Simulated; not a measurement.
# Pd2Co2O4, PBE +U: a self-consistent calculation at fixed positions

Program: an electronic-structure code (development build), plane waves with its own PAW datasets. The cell matches entry 4515175 of the Crystallography Open Database, at 1.029 times its volume per atom.

## Input

Lengths are in Å, energies in eV and positions fractional. Keys for the starting density, mixing and convergence are left out.

```yaml
crystal:
  lattice:
    - [1.43630225, 0.82924872, 6.01782876]
    - [-1.43630225, 0.82924872, 6.01782876]
    - [0.0, -3.3169949, 12.03565751]
  atoms:
    - { symbol: Pd, position: [0.0, 0.0, 0.0] }
    - { symbol: Pd, position: [0.0, 0.0, 0.5] }
    - { symbol: Co, position: [0.5, 0.5, 0.25] }
    - { symbol: Co, position: [0.5, 0.5, 0.75] }
    - { symbol: O, position: [0.11215, 0.11215, 0.056075] }
    - { symbol: O, position: [0.11215, 0.11215, 0.556075] }
    - { symbol: O, position: [0.88785, 0.88785, 0.443925] }
    - { symbol: O, position: [0.88785, 0.88785, 0.943925] }
kpoints:
  mp_grid: { grid: [7, 7, 4], shift: [0.5, 0.5, 0.5] }
magnetization:
  spin_polarized: true
scf:
  occupations: { method: gaussian, width: 0.0168 }
hamiltonian:
  pseudopotentials: { kind: paw }
  xc: pbe
  hubbard:
    projectors: all-electron-ortho-atomic
    sites:
      - { species: Co, l: d, u_eff: 3.01 }
      - { species: Pd, l: d, u_eff: 1.03 }
basis:
  ecutwfc: 420
```

## Result

- Free energy: -26460.6268 eV per cell, -3307.5783 eV per atom (its zero depends on the PAW datasets)
- Energy extrapolated to zero smearing: -26460.6265 eV per cell
- Valence electrons: 94
- k-points at the start of the run: 56
- Spin: collinear, with every site's spin moment under 0.01 μB

Electrons near each atom are the smooth valence density's integral over a sphere (radii in Å: Pd 1.40, Co 1.39, O 0.95). The spheres may overlap, only waves up to 11 Å⁻¹ are summed, and the values aren't ionic charges.

| Atom | Electrons |
|---|---|
| Pd 1 | 17.33 |
| Pd 2 | 17.33 |
| Co 3 | 17.70 |
| Co 4 | 17.70 |
| O 5 | 5.70 |
| O 6 | 5.70 |
| O 7 | 5.70 |
| O 8 | 5.70 |

Long-wave Fourier components of the smooth valence density, as its integral over the cell times exp(-iG·r), in electrons:

| h k l | d, Å | Re | Im |
|---|---|---|---|
| 1 1 2 | 6.018 | -10.6 | 0.00 |
| 2 2 4 | 3.009 | 40.2 | 0.00 |
| 0 1 0 | 2.465 | 8.40 | 0.00 |
| 1 0 0 | 2.465 | 8.40 | 0.00 |
| 0 0 2 | 2.465 | 8.36 | 0.00 |
| 0 1 2 | 2.398 | 43.0 | 0.00 |
| 1 0 2 | 2.398 | 43.0 | 0.00 |
| 1 1 0 | 2.398 | 42.9 | 0.00 |
| 1 2 2 | 2.179 | 24.6 | 0.00 |
| 2 1 2 | 2.179 | 24.6 | 0.00 |
| 1 1 4 | 2.179 | 24.5 | 0.00 |
| 1 2 4 | 2.049 | -15.5 | 0.00 |
| 2 1 4 | 2.049 | -15.5 | 0.00 |
| 2 2 2 | 2.049 | -15.6 | 0.00 |

This state isn't known to be the ground state.
